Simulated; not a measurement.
# SnF2N2H4, Hartree-Fock: a self-consistent calculation at fixed positions

Program: an electronic-structure code (development build), plane waves with its own PAW datasets. The cell is strained, with displaced atoms. It was generated, and needn't be a real material.

## Input

Lengths are in Å, energies in eV and positions fractional. Keys for the starting density, mixing and convergence are left out.

```yaml
crystal:
  lattice:
    - [-0.028172, 3.4349, 0.030204]
    - [5.430478, -1.763813, -0.130335]
    - [1.487579, -0.056952, -4.895692]
  atoms:
    - { symbol: Sn, position: [0.987997, 0.996177, 0.013171] }
    - { symbol: F, position: [0.867096, 0.759666, 0.75694] }
    - { symbol: F, position: [0.119992, 0.24117, 0.253124] }
    - { symbol: "N", position: [0.614884, 0.217459, 0.777835] }
    - { symbol: "N", position: [0.37856, 0.778167, 0.237516] }
    - { symbol: H, position: [0.622632, 0.213627, 0.577205] }
    - { symbol: H, position: [0.384919, 0.777535, 0.442988] }
    - { symbol: H, position: [0.705953, 0.408302, 0.777426] }
    - { symbol: H, position: [0.288557, 0.601183, 0.212295] }
kpoints:
  mp_grid: { grid: [4, 2, 2], shift: [0, 0, 0] }
magnetization:
  spin_polarized: false
scf:
  occupations: { method: fermi_dirac, width: 0.063 }
hamiltonian:
  pseudopotentials: { kind: paw }
  xc: hf
basis:
  ecutwfc: 420
```

## Result

The hybrid ran on the mesh above. Its free energy and density were then corrected to a 6×4×4 mesh, by adding the change that a PBE run showed between the two meshes.

- Free energy: -8383.1965 eV per cell, -931.4663 eV per atom (its zero depends on the PAW datasets)
- Valence electrons: 42
- k-points at the start of the run: 12
- Spin: not polarised

Electrons near each atom are the smooth valence density's integral over a sphere (radii in Å: Sn 1.40, F 0.96, N 1.02, H 0.66). The spheres may overlap, only waves up to 11 Å⁻¹ are summed, and the values aren't ionic charges.

| Atom | Electrons |
|---|---|
| Sn 1 | 12.16 |
| F 2 | 6.82 |
| F 3 | 6.82 |
| N 4 | 5.35 |
| N 5 | 5.37 |
| H 6 | 0.93 |
| H 7 | 0.89 |
| H 8 | 0.93 |
| H 9 | 0.98 |

Long-wave Fourier components of the smooth valence density, as its integral over the cell times exp(-iG·r), in electrons:

| h k l | d, Å | Re | Im |
|---|---|---|---|
| 0 1 0 | 5.149 | 12.5 | 0.30 |
| 0 0 1 | 4.862 | 10.9 | -0.83 |
| 0 1 1 | 4.257 | 6.76 | -0.45 |
| 1 -1 0 | 3.268 | 9.91 | 0.80 |
| 1 0 0 | 3.247 | 9.95 | 0.87 |
| 0 1 -1 | 3.088 | 11.2 | 0.77 |
| 1 -1 -1 | 2.870 | -4.70 | 0.24 |
| 1 0 1 | 2.808 | -5.79 | -0.04 |
| 0 2 1 | 2.640 | 7.72 | -0.21 |
| 1 0 -1 | 2.604 | 19.6 | 1.92 |
| 1 -1 1 | 2.578 | 18.4 | -0.30 |
| 0 2 0 | 2.574 | -9.33 | 0.18 |
| 0 1 2 | 2.522 | 6.79 | -0.91 |
| 1 -2 0 | 2.441 | 4.24 | -0.09 |

This state isn't known to be the ground state.
